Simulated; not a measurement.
# Cl2Co, HSE06: a self-consistent calculation at fixed positions

Program: an electronic-structure code (development build), plane waves with its own PAW datasets. The cell is a known structure type with other elements put in, at an estimated volume. It was generated, and needn't be a real material.

## Input

Lengths are in Å, energies in eV and positions fractional. Keys for the starting density, mixing and convergence are left out.

```yaml
crystal:
  lattice:
    - [0.0, 3.23776159, 0.0]
    - [3.36040403, -1.61888129, 0.0]
    - [0.02527421, 1.61888129, -5.63470619]
  atoms:
    - { symbol: Cl, position: [0.5, 0.75, 0.75] }
    - { symbol: Cl, position: [0.5, 0.25, 0.25] }
    - { symbol: Co, position: [0.0, 0.0, 0.0], spin: 3.0 }
kpoints:
  mp_grid: { grid: [4, 3, 2], shift: [0, 0, 0] }
magnetization:
  spin_polarized: true
scf:
  occupations: { method: methfessel_paxton, width: 0.0309 }
hamiltonian:
  pseudopotentials: { kind: paw }
  xc: hse06
basis:
  ecutwfc: 420
```

## Result

The hybrid ran on the mesh above. Its free energy and density were then corrected to a 6×5×3 mesh, by adding the change that a PBE run showed between the two meshes.

- Free energy: -7287.7339 eV per cell, -2429.2446 eV per atom (its zero depends on the PAW datasets)
- Valence electrons: 31
- k-points at the start of the run: 14
- Spin: collinear
- Total spin moment of the cell: about 3.0 μB

Electrons near each atom are the smooth valence density's integral over a sphere (radii in Å: Cl 1.28, Co 1.39). The spheres may overlap, only waves up to 11 Å⁻¹ are summed, and the values aren't ionic charges. The spin moments are the program's own, from other spheres that don't overlap.

| Atom | Electrons | Spin moment, μB |
|---|---|---|
| Cl 1 | 6.31 | 0.11 |
| Cl 2 | 6.31 | 0.11 |
| Co 3 | 16.27 | 2.63 |

Long-wave Fourier components of the smooth valence density, as its integral over the cell times exp(-iG·r), in electrons:

| h k l | d, Å | Re | Im |
|---|---|---|---|
| 0 0 1 | 5.635 | 15.2 | 0.00 |
| 0 1 0 | 3.360 | 13.1 | 0.00 |
| 0 1 1 | 2.892 | 5.52 | 0.00 |
| 0 1 -1 | 2.880 | 18.8 | 0.00 |
| 1 0 1 | 2.825 | 12.0 | 0.00 |
| 1 -1 0 | 2.825 | 12.0 | 0.00 |
| 1 0 0 | 2.822 | 5.60 | 0.00 |
| 1 -1 1 | 2.822 | 5.60 | 0.00 |
| 0 0 2 | 2.817 | 5.67 | 0.00 |
| 1 0 2 | 2.306 | 14.9 | 0.00 |
| 1 -1 -1 | 2.306 | 14.9 | 0.00 |
| 1 0 -1 | 2.302 | 10.6 | 0.00 |
| 1 -1 2 | 2.302 | 10.6 | 0.00 |
| 0 1 2 | 2.164 | 10.1 | 0.00 |

This state isn't known to be the ground state.
